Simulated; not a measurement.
# Ge2PrFe2, PBE +U: a self-consistent calculation at fixed positions

Program: an electronic-structure code (development build), plane waves with its own PAW datasets. The cell is a known structure type with other elements put in, at an estimated volume. It was generated, and needn't be a real material.

## Input

Lengths are in Å, energies in eV and positions fractional. Keys for the starting density, mixing and convergence are left out.

```yaml
crystal:
  lattice:
    - [0.0, 4.06974241, 0.0]
    - [4.06974241, 0.0, 0.0]
    - [2.0348707, 2.0348707, -5.39429054]
  atoms:
    - { symbol: Ge, position: [0.375, 0.375, 0.25], spin: 0.0 }
    - { symbol: Ge, position: [0.625, 0.625, 0.75], spin: 0.0 }
    - { symbol: Pr, position: [0.0, 0.0, 0.0], spin: 2.0 }
    - { symbol: Fe, position: [0.75, 0.25, 0.5], spin: -4.0 }
    - { symbol: Fe, position: [0.25, 0.75, 0.5], spin: 4.0 }
kpoints:
  mp_grid: { grid: [5, 5, 4], shift: [0.0, 0.0, 0.5] }
magnetization:
  spin_polarized: true
scf:
  occupations: { method: fermi_dirac }
hamiltonian:
  pseudopotentials: { kind: paw }
  xc: pbe
  hubbard:
    projectors: all-electron-ortho-atomic
    sites:
      - { species: Fe, l: d, u_eff: 6.34 }
      - { species: Pr, l: f, u_eff: 6.75 }
basis:
  ecutwfc: 420
```

## Result

- Free energy: -24480.8128 eV per cell, -4896.1626 eV per atom (its zero depends on the PAW datasets)
- Energy extrapolated to zero smearing: -24480.7924 eV per cell
- Valence electrons: 73
- k-points at the start of the run: 50 (the crystal's symmetry wasn't imposed)
- Spin: collinear
- Total spin moment of the cell: about 2.0 μB

Electrons near each atom are the smooth valence density's integral over a sphere (radii in Å: Ge 1.40, Pr 1.40, Fe 1.40). The spheres may overlap, only waves up to 11 Å⁻¹ are summed, and the values aren't ionic charges. The spin moments are the program's own, from other spheres that don't overlap.

| Atom | Electrons | Spin moment, μB |
|---|---|---|
| Ge 1 | 13.26 | 0.01 |
| Ge 2 | 13.26 | -0.02 |
| Pr 3 | 10.45 | 2.02 |
| Fe 4 | 15.67 | -2.71 |
| Fe 5 | 15.67 | 2.70 |

Long-wave Fourier components of the smooth valence density, as its integral over the cell times exp(-iG·r), in electrons:

| h k l | d, Å | Re | Im |
|---|---|---|---|
| 0 0 1 | 5.394 | -18.8 | 0.00 |
| 0 1 0 | 3.808 | -8.08 | 0.00 |
| 1 0 0 | 3.808 | -8.02 | 0.00 |
| 0 1 1 | 3.808 | -8.08 | 0.00 |
| 1 0 1 | 3.808 | -8.02 | 0.00 |
| 1 -1 0 | 2.878 | 1.69 | 0.00 |
| 1 1 1 | 2.878 | 1.70 | 0.00 |
| 0 0 2 | 2.697 | 7.90 | 0.00 |
| 0 1 -1 | 2.695 | 17.6 | 0.00 |
| 1 0 -1 | 2.695 | 17.5 | 0.00 |
| 0 1 2 | 2.695 | 17.6 | 0.00 |
| 1 0 2 | 2.695 | 17.5 | 0.00 |
| 1 1 0 | 2.539 | 24.8 | 0.00 |
| 1 -1 1 | 2.539 | 24.8 | 0.00 |

This state isn't known to be the ground state. An open f shell has many self-consistent states, and a run often ends in a higher one.
